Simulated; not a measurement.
# Rb2Se2W2, a composed functional: a self-consistent calculation at fixed positions

Program: an electronic-structure code (development build), plane waves with its own PAW datasets. The cell is a known structure type with other elements put in, at an estimated volume. It was generated, and needn't be a real material.

## Input

Lengths are in Å, energies in eV and positions fractional. Keys for the starting density, mixing and convergence are left out.

```yaml
crystal:
  lattice:
    - [4.86128196, 0.0, 0.0]
    - [0.0, 4.86128196, 0.0]
    - [0.0, 0.0, 7.87839382]
  atoms:
    - { symbol: Rb, position: [0.25, 0.25, 0.65] }
    - { symbol: Rb, position: [0.75, 0.75, 0.35] }
    - { symbol: Se, position: [0.25, 0.25, 0.21] }
    - { symbol: Se, position: [0.75, 0.75, 0.79] }
    - { symbol: W, position: [0.75, 0.25, 0.0] }
    - { symbol: W, position: [0.25, 0.75, 0.0] }
kpoints:
  mp_grid: { grid: [4, 4, 3], shift: [0.0, 0.0, 0.0] }
magnetization:
  spin_polarized: false
scf:
  occupations: { method: fermi_dirac }
  lower_state_search: "off"
hamiltonian:
  pseudopotentials: { kind: paw }
  xc: { exchange: slater, correlation: lyp }
basis:
  ecutwfc: 420
```

## Result

- Free energy: -37002.5870 eV per cell, -6167.0978 eV per atom (its zero depends on the PAW datasets)
- Energy extrapolated to zero smearing: -37002.4616 eV per cell
- Valence electrons: 78
- k-points at the start of the run: 12
- Spin: not polarised

Electrons near each atom are the smooth valence density's integral over a sphere (radii in Å: Rb 1.40, Se 1.40, W 1.40). The spheres may overlap, only waves up to 11 Å⁻¹ are summed, and the values aren't ionic charges.

| Atom | Electrons |
|---|---|
| Rb 1 | 7.47 |
| Rb 2 | 7.47 |
| Se 3 | 14.85 |
| Se 4 | 14.85 |
| W 5 | 11.90 |
| W 6 | 11.90 |

Long-wave Fourier components of the smooth valence density, as its integral over the cell times exp(-iG·r), in electrons:

| h k l | d, Å | Re | Im |
|---|---|---|---|
| 0 0 1 | 7.878 | 23.6 | 0.00 |
| 0 1 1 | 4.137 | -15.6 | 0.00 |
| 0 1 -1 | 4.137 | 15.6 | 0.00 |
| 1 0 1 | 4.137 | -15.6 | 0.00 |
| 1 0 -1 | 4.137 | 15.6 | 0.00 |
| 0 0 2 | 3.939 | -6.93 | 0.00 |
| 1 1 0 | 3.437 | -16.6 | 0.00 |
| 1 -1 0 | 3.437 | 16.6 | 0.00 |
| 1 1 1 | 3.151 | 15.0 | 0.00 |
| 1 1 -1 | 3.151 | 15.0 | 0.00 |
| 1 -1 1 | 3.151 | -15.0 | 0.00 |
| 1 -1 -1 | 3.151 | -15.0 | 0.00 |
| 0 1 2 | 3.061 | -18.5 | 0.00 |
| 0 1 -2 | 3.061 | 18.5 | 0.00 |

This state isn't known to be the ground state.
